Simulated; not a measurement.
# SmBa2SbO6, PBE: a self-consistent calculation at fixed positions

Program: an electronic-structure code (development build), plane waves with its own PAW datasets. The cell matches entry 1535910 of the Crystallography Open Database, at 0.987 times its volume per atom.

## Input

Lengths are in Å, energies in eV and positions fractional. Keys for the starting density, mixing and convergence are left out.

```yaml
crystal:
  lattice:
    - [0.0, 4.232286, 4.232286]
    - [4.232286, 0.0, 4.232286]
    - [4.232286, 4.232286, 0.0]
  atoms:
    - { symbol: Sm, position: [0.5, 0.5, 0.5] }
    - { symbol: Ba, position: [0.25, 0.25, 0.25] }
    - { symbol: Ba, position: [0.75, 0.75, 0.75] }
    - { symbol: Sb, position: [0.0, 0.0, 0.0] }
    - { symbol: O, position: [0.765, 0.235, 0.235] }
    - { symbol: O, position: [0.235, 0.765, 0.235] }
    - { symbol: O, position: [0.235, 0.765, 0.765] }
    - { symbol: O, position: [0.765, 0.235, 0.765] }
    - { symbol: O, position: [0.235, 0.235, 0.765] }
    - { symbol: O, position: [0.765, 0.765, 0.235] }
kpoints:
  mp_grid: { grid: [4, 4, 4], shift: [0.0, 0.0, 0.0] }
magnetization:
  spin_polarized: false
scf:
  occupations: { method: fermi_dirac }
  lower_state_search: "off"
hamiltonian:
  pseudopotentials: { kind: paw }
  xc: pbe
basis:
  ecutwfc: 420
```

## Result

- Free energy: -30038.8674 eV per cell, -3003.8867 eV per atom (its zero depends on the PAW datasets)
- Energy extrapolated to zero smearing: -30038.4463 eV per cell
- Valence electrons: 87
- k-points at the start of the run: 8
- Spin: not polarised

Electrons near each atom are the smooth valence density's integral over a sphere (radii in Å: Sm 1.40, Ba 1.40, Sb 1.40, O 0.95). The spheres may overlap, only waves up to 11 Å⁻¹ are summed, and the values aren't ionic charges.

| Atom | Electrons |
|---|---|
| Sm 1 | 14.00 |
| Ba 2 | 7.36 |
| Ba 3 | 7.36 |
| Sb 4 | 14.01 |
| O 5 | 5.72 |
| O 6 | 5.72 |
| O 7 | 5.72 |
| O 8 | 5.72 |
| O 9 | 5.72 |
| O 10 | 5.72 |

Long-wave Fourier components of the smooth valence density, as its integral over the cell times exp(-iG·r), in electrons:

| h k l | d, Å | Re | Im |
|---|---|---|---|
| 0 0 1 | 4.887 | 2.56 | 0.00 |
| 0 1 0 | 4.887 | 2.56 | 0.00 |
| 1 0 0 | 4.887 | 2.56 | 0.00 |
| 1 1 1 | 4.887 | 2.56 | 0.00 |
| 0 1 1 | 4.232 | 21.9 | 0.00 |
| 1 0 1 | 4.232 | 21.9 | 0.00 |
| 1 1 0 | 4.232 | 21.9 | 0.00 |
| 0 1 -1 | 2.993 | 15.4 | 0.00 |
| 1 0 -1 | 2.993 | 15.4 | 0.00 |
| 1 1 2 | 2.993 | 15.4 | 0.00 |
| 1 2 1 | 2.993 | 15.4 | 0.00 |
| 1 -1 0 | 2.993 | 15.4 | 0.00 |
| 2 1 1 | 2.993 | 15.4 | 0.00 |
| 0 1 2 | 2.552 | -0.40 | 0.00 |

This state isn't known to be the ground state.
